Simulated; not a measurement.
# Cu2Ni4, a composed functional: a self-consistent calculation at fixed positions

Program: an electronic-structure code (development build), plane waves with its own PAW datasets. The cell is a known structure type with other elements put in, at an estimated volume. It was generated, and needn't be a real material.

## Input

Lengths are in Å, energies in eV and positions fractional. Keys for the starting density, mixing and convergence are left out.

```yaml
crystal:
  lattice:
    - [0.0, 3.200687, 3.200687]
    - [3.200687, 0.0, 3.200687]
    - [3.200687, 3.200687, 0.0]
  atoms:
    - { symbol: Cu, position: [0.0, 0.0, 0.0] }
    - { symbol: Cu, position: [0.25, 0.25, 0.25] }
    - { symbol: Ni, position: [0.625, 0.625, 0.625] }
    - { symbol: Ni, position: [0.125, 0.625, 0.625] }
    - { symbol: Ni, position: [0.625, 0.625, 0.125] }
    - { symbol: Ni, position: [0.625, 0.125, 0.625] }
kpoints:
  mp_grid: { grid: [5, 5, 5], shift: [0.0, 0.0, 0.0] }
magnetization:
  spin_polarized: false
scf:
  occupations: { method: fermi_dirac, width: 0.0341 }
  lower_state_search: "off"
hamiltonian:
  pseudopotentials: { kind: paw }
  xc: { exchange: rpbe, correlation: lda }
basis:
  ecutwfc: 420
```

## Result

- Free energy: -36823.1692 eV per cell, -6137.1949 eV per atom (its zero depends on the PAW datasets)
- Energy extrapolated to zero smearing: -36823.1493 eV per cell
- Valence electrons: 110
- k-points at the start of the run: 10
- Spin: not polarised

Electrons near each atom are the smooth valence density's integral over a sphere (radii in Å: Cu 1.40, Ni 1.38). The spheres may overlap, only waves up to 11 Å⁻¹ are summed, and the values aren't ionic charges.

| Atom | Electrons |
|---|---|
| Cu 1 | 18.70 |
| Cu 2 | 18.70 |
| Ni 3 | 18.25 |
| Ni 4 | 18.25 |
| Ni 5 | 18.25 |
| Ni 6 | 18.25 |

Long-wave Fourier components of the smooth valence density, as its integral over the cell times exp(-iG·r), in electrons:

| h k l | d, Å | Re | Im |
|---|---|---|---|
| 0 0 1 | 3.696 | -5.20 | 5.20 |
| 0 1 0 | 3.696 | -5.20 | 5.20 |
| 1 0 0 | 3.696 | -5.20 | 5.20 |
| 1 1 1 | 3.696 | -5.20 | -5.20 |
| 0 1 -1 | 2.263 | 24.9 | 0.00 |
| 1 0 -1 | 2.263 | 24.9 | 0.00 |
| 1 1 2 | 2.263 | 24.9 | 0.00 |
| 1 2 1 | 2.263 | 24.9 | 0.00 |
| 1 -1 0 | 2.263 | 24.9 | 0.00 |
| 2 1 1 | 2.263 | 24.9 | 0.00 |
| 0 1 2 | 1.930 | 25.5 | 25.5 |
| 0 2 1 | 1.930 | 25.5 | 25.5 |
| 1 0 2 | 1.930 | 25.5 | 25.5 |
| 1 1 -1 | 1.930 | 25.5 | -25.5 |

This state isn't known to be the ground state.
